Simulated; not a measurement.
# CrRh, PBE: a self-consistent calculation at fixed positions

Program: an electronic-structure code (development build), plane waves with its own PAW datasets. The system is an isolated atom, molecule or cluster in a periodic box.

## Input

Lengths are in Å, energies in eV and positions fractional. Keys for the starting density, mixing and convergence are left out.

```yaml
crystal:
  lattice:
    - [9.601462, 0.0, 0.0]
    - [0.0, 7.935852, 0.0]
    - [0.0, 0.0, 12.346757]
  atoms:
    - { symbol: Cr, position: [0.224976, 0.890495, 0.790366] }
    - { symbol: Rh, position: [0.027596, 0.876932, 0.574609] }
kpoints:
  mp_grid: { grid: [1, 1, 1], shift: [0.0, 0.0, 0.0] }
magnetization:
  spin_polarized: false
scf:
  occupations: { method: fermi_dirac }
  lower_state_search: "off"
hamiltonian:
  pseudopotentials: { kind: paw }
  xc: pbe
basis:
  ecutwfc: 420
```

## Result

- Free energy: -9767.8902 eV per cell, -4883.9451 eV per atom (its zero depends on the PAW datasets)
- Energy extrapolated to zero smearing: -9767.4366 eV per cell
- Valence electrons: 31
- k-points at the start of the run: 1
- Spin: not polarised

Electrons near each atom are the smooth valence density's integral over a sphere (radii in Å: Cr 1.40, Rh 1.40). The spheres may overlap, only waves up to 11 Å⁻¹ are summed, and the values aren't ionic charges.

| Atom | Electrons |
|---|---|
| Cr 1 | 12.55 |
| Rh 2 | 15.69 |

Long-wave Fourier components of the smooth valence density, as its integral over the cell times exp(-iG·r), in electrons:

| h k l | d, Å | Re | Im |
|---|---|---|---|
| 0 0 1 | 12.347 | -11.4 | 20.6 |
| 1 0 0 | 9.601 | 18.1 | -15.9 |
| 0 1 0 | 7.936 | 21.3 | 19.2 |
| 1 0 1 | 7.579 | 0.33 | 8.43 |
| 1 0 -1 | 7.579 | -26.8 | -9.69 |
| 0 1 1 | 6.676 | -20.0 | 6.83 |
| 0 1 -1 | 6.676 | 5.22 | -22.0 |
| 0 0 2 | 6.173 | -2.07 | -6.34 |
| 1 1 0 | 6.117 | 21.7 | 0.30 |
| 1 -1 0 | 6.117 | 2.55 | -22.9 |
| 1 1 1 | 5.481 | -4.60 | 5.00 |
| 1 1 -1 | 5.481 | -12.5 | -23.5 |
| 1 -1 1 | 5.481 | 6.42 | 6.04 |
| 1 -1 -1 | 5.481 | -24.5 | 10.0 |

This state isn't known to be the ground state.
